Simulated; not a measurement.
# P6NaTl2Rh, PBE: a self-consistent calculation at fixed positions

Program: an electronic-structure code (development build), plane waves with its own PAW datasets. The cell is a known structure type with other elements put in, then strained and with its atoms displaced. It was generated, and needn't be a real material.

## Input

Lengths are in Å, energies in eV and positions fractional. Keys for the starting density, mixing and convergence are left out.

```yaml
crystal:
  lattice:
    - [-0.001477, 4.512195, 4.514147]
    - [4.516732, -0.001941, 4.514611]
    - [4.517503, 4.51343, -0.002712]
  atoms:
    - { symbol: P, position: [0.760367, 0.251208, 0.219898] }
    - { symbol: P, position: [0.221238, 0.789799, 0.236875] }
    - { symbol: P, position: [0.247111, 0.759504, 0.761099] }
    - { symbol: P, position: [0.744496, 0.24329, 0.759823] }
    - { symbol: P, position: [0.248998, 0.233516, 0.772298] }
    - { symbol: P, position: [0.773871, 0.766256, 0.206677] }
    - { symbol: Na, position: [0.505375, 0.487611, 0.493359] }
    - { symbol: Tl, position: [0.26727, 0.205747, 0.261337] }
    - { symbol: Tl, position: [0.770582, 0.722235, 0.751645] }
    - { symbol: Rh, position: [0.000747, 0.993694, 0.011566] }
kpoints:
  mp_grid: { grid: [4, 4, 4], shift: [0.0, 0.0, 0.0] }
magnetization:
  spin_polarized: false
scf:
  occupations: { method: fermi_dirac }
  lower_state_search: "off"
hamiltonian:
  pseudopotentials: { kind: paw }
  xc: pbe
basis:
  ecutwfc: 420
```

## Result

- Free energy: -35302.4540 eV per cell, -3530.2454 eV per atom (its zero depends on the PAW datasets)
- Energy extrapolated to zero smearing: -35302.3366 eV per cell
- Valence electrons: 82
- k-points at the start of the run: 36
- Spin: not polarised

Electrons near each atom are the smooth valence density's integral over a sphere (radii in Å: P 1.39, Na 1.40, Tl 1.40, Rh 1.40). The spheres may overlap, only waves up to 11 Å⁻¹ are summed, and the values aren't ionic charges.

| Atom | Electrons |
|---|---|
| P 1 | 4.64 |
| P 2 | 4.87 |
| P 3 | 4.46 |
| P 4 | 4.36 |
| P 5 | 4.47 |
| P 6 | 4.72 |
| Na 7 | 9.20 |
| Tl 8 | 11.22 |
| Tl 9 | 11.21 |
| Rh 10 | 17.83 |

Long-wave Fourier components of the smooth valence density, as its integral over the cell times exp(-iG·r), in electrons:

| h k l | d, Å | Re | Im |
|---|---|---|---|
| 0 0 1 | 5.216 | 8.58 | -1.19 |
| 0 1 0 | 5.215 | 9.36 | 0.06 |
| 1 0 0 | 5.214 | 7.95 | 0.19 |
| 1 1 1 | 5.212 | 6.37 | -1.27 |
| 0 1 1 | 4.518 | 8.72 | -3.37 |
| 1 1 0 | 4.516 | 8.70 | -1.12 |
| 1 0 1 | 4.514 | 8.71 | 1.50 |
| 1 0 -1 | 3.195 | 28.9 | 0.36 |
| 0 1 -1 | 3.193 | 28.4 | 5.72 |
| 1 -1 0 | 3.193 | 28.0 | -7.37 |
| 1 2 1 | 3.193 | 28.0 | 5.15 |
| 1 1 2 | 3.193 | 28.7 | -0.11 |
| 2 1 1 | 3.191 | 28.8 | -1.15 |
| 0 1 2 | 2.724 | 3.74 | -2.07 |

This state isn't known to be the ground state.
